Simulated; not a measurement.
# O8Ru2Bi2, PBEsol with spin-orbit coupling: a self-consistent calculation at fixed positions

Program: an electronic-structure code (development build), plane waves with its own PAW datasets. The cell is a known structure type with other elements put in, then strained and with its atoms displaced. It was generated, and needn't be a real material.

## Input

Lengths are in Å, energies in eV and positions fractional. Keys for the starting density, mixing and convergence are left out.

```yaml
crystal:
  lattice:
    - [3.720685, 0.007698, -0.007155]
    - [1.845389, -7.254005, -0.037152]
    - [0.010314, -0.024916, -5.432179]
  atoms:
    - { symbol: O, position: [0.205544, 0.613079, 0.510415] }
    - { symbol: O, position: [0.827989, 0.375522, 0.014924] }
    - { symbol: O, position: [0.823419, 0.363238, 0.495482] }
    - { symbol: O, position: [0.191386, 0.615174, 0.989348] }
    - { symbol: Ru, position: [0.065844, 0.835718, 0.747678] }
    - { symbol: Ru, position: [0.920729, 0.174579, 0.254355] }
    - { symbol: Bi, position: [0.314702, 0.363302, 0.7642] }
    - { symbol: Bi, position: [0.670515, 0.626972, 0.241956] }
    - { symbol: O, position: [0.592358, 0.81885, 0.74459] }
    - { symbol: O, position: [0.411415, 0.18686, 0.252968] }
    - { symbol: O, position: [0.993714, 0.99241, 0.989639] }
    - { symbol: O, position: [0.005016, 0.997657, 0.503352] }
kpoints:
  mp_grid: { grid: [5, 3, 4], shift: [0.5, 0.0, 0.0] }
magnetization:
  noncollinear: true
  spin_orbit: true
scf:
  occupations: { method: fermi_dirac }
hamiltonian:
  pseudopotentials: { kind: paw_fr }
  xc: pbesol
basis:
  ecutwfc: 420
```

## Result

- Free energy: -40680.0180 eV per cell, -3390.0015 eV per atom (its zero depends on the PAW datasets)
- Energy extrapolated to zero smearing: -40679.9067 eV per cell
- Valence electrons: 110
- k-points at the start of the run: 31
- Spin: spinor wavefunctions, with every site's spin moment under 0.01 μB

Electrons near each atom are the smooth valence density's integral over a sphere (radii in Å: O 0.95, Ru 1.40, Bi 1.40). The spheres may overlap, only waves up to 11 Å⁻¹ are summed, and the values aren't ionic charges.

| Atom | Electrons |
|---|---|
| O 1 | 5.66 |
| O 2 | 5.75 |
| O 3 | 5.71 |
| O 4 | 5.70 |
| Ru 5 | 16.75 |
| Ru 6 | 16.44 |
| Bi 7 | 12.81 |
| Bi 8 | 12.79 |
| O 9 | 5.76 |
| O 10 | 5.75 |
| O 11 | 5.76 |
| O 12 | 5.80 |

Long-wave Fourier components of the smooth valence density, as its integral over the cell times exp(-iG·r), in electrons:

| h k l | d, Å | Re | Im |
|---|---|---|---|
| 0 1 0 | 7.258 | -4.12 | -1.56 |
| 0 0 1 | 5.432 | 0.75 | 0.46 |
| 0 1 1 | 4.368 | -17.6 | 1.96 |
| 0 1 -1 | 4.330 | 14.5 | -1.45 |
| 0 2 0 | 3.629 | -9.39 | 1.47 |
| 1 0 0 | 3.608 | 20.4 | 0.01 |
| 1 1 0 | 3.600 | 19.6 | 0.09 |
| 0 2 1 | 3.030 | -36.5 | 1.44 |
| 1 1 1 | 3.010 | -22.9 | -0.12 |
| 1 0 1 | 3.007 | 18.5 | 1.28 |
| 0 2 -1 | 3.005 | 37.8 | -0.16 |
| 1 0 -1 | 3.003 | -18.8 | -1.35 |
| 1 1 -1 | 2.993 | 20.1 | 1.71 |
| 1 -1 0 | 2.955 | 9.74 | 2.17 |

This state isn't known to be the ground state.
